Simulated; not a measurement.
# V2F4, PBE with spin-orbit coupling: a self-consistent calculation at fixed positions

Program: an electronic-structure code (development build), plane waves with its own PAW datasets. The cell is a known structure type with other elements put in, at an estimated volume. It was generated, and needn't be a real material.

## Input

Lengths are in Å, energies in eV and positions fractional. Keys for the starting density, mixing and convergence are left out.

```yaml
crystal:
  lattice:
    - [4.563296, 0.0, 0.0]
    - [0.0, 4.563296, 0.0]
    - [0.0, 0.0, 3.011282]
  atoms:
    - { symbol: V, position: [0.0, 0.0, 0.0], spin: 2, spin_axis: [0.0, 0.0, 1.0] }
    - { symbol: V, position: [0.5, 0.5, 0.5], spin: -2, spin_axis: [0.0, 0.0, 1.0] }
    - { symbol: F, position: [0.303, 0.303, 0.0] }
    - { symbol: F, position: [0.197, 0.803, 0.5] }
    - { symbol: F, position: [0.697, 0.697, 0.0] }
    - { symbol: F, position: [0.803, 0.197, 0.5] }
kpoints:
  mp_grid: { grid: [4, 4, 6], shift: [0.0, 0.0, 0.5] }
magnetization:
  noncollinear: true
  spin_orbit: true
scf:
  occupations: { method: fermi_dirac }
hamiltonian:
  pseudopotentials: { kind: paw_fr }
  xc: pbe
basis:
  ecutwfc: 420
```

## Result

- Free energy: -9060.9325 eV per cell, -1510.1554 eV per atom (its zero depends on the PAW datasets)
- Energy extrapolated to zero smearing: -9060.9320 eV per cell
- Valence electrons: 54
- k-points at the start of the run: 18
- Spin: spinor wavefunctions
- Total spin moment of the cell: about (0.0, 0.0, 0.0) μB

Electrons near each atom are the smooth valence density's integral over a sphere (radii in Å: V 1.40, F 0.96). The spheres may overlap, only waves up to 11 Å⁻¹ are summed, and the values aren't ionic charges. The spin moments are the program's own, under a smooth weight round each atom that overlaps its neighbours', so an atom can show some of a neighbour's spin and they needn't add up to the total.

| Atom | Electrons | Spin moment (x, y, z), μB |
|---|---|---|
| V 1 | 13.05 | 0.00, 0.00, 2.34 |
| V 2 | 13.05 | 0.00, 0.00, -2.34 |
| F 3 | 6.83 | 0.00, 0.00, -0.14 |
| F 4 | 6.83 | 0.00, 0.00, 0.14 |
| F 5 | 6.83 | 0.00, 0.00, -0.14 |
| F 6 | 6.83 | 0.00, 0.00, 0.14 |

Long-wave Fourier components of the smooth valence density, as its integral over the cell times exp(-iG·r), in electrons:

| h k l | d, Å | Re | Im |
|---|---|---|---|
| 1 1 0 | 3.227 | 20.0 | 0.00 |
| 1 -1 0 | 3.227 | 20.0 | 0.00 |
| 0 1 1 | 2.513 | 8.39 | 0.00 |
| 0 1 -1 | 2.513 | 8.39 | 0.00 |
| 1 0 1 | 2.513 | 8.39 | 0.00 |
| 1 0 -1 | 2.513 | 8.39 | 0.00 |
| 0 2 0 | 2.282 | -0.71 | 0.00 |
| 2 0 0 | 2.282 | -0.71 | 0.00 |
| 1 1 1 | 2.201 | -15.7 | 0.00 |
| 1 1 -1 | 2.201 | -15.7 | 0.00 |
| 1 -1 1 | 2.201 | 15.7 | 0.00 |
| 1 -1 -1 | 2.201 | 15.7 | 0.00 |
| 1 2 0 | 2.041 | 9.55 | 0.00 |
| 1 -2 0 | 2.041 | -9.55 | 0.00 |

This state isn't known to be the ground state.
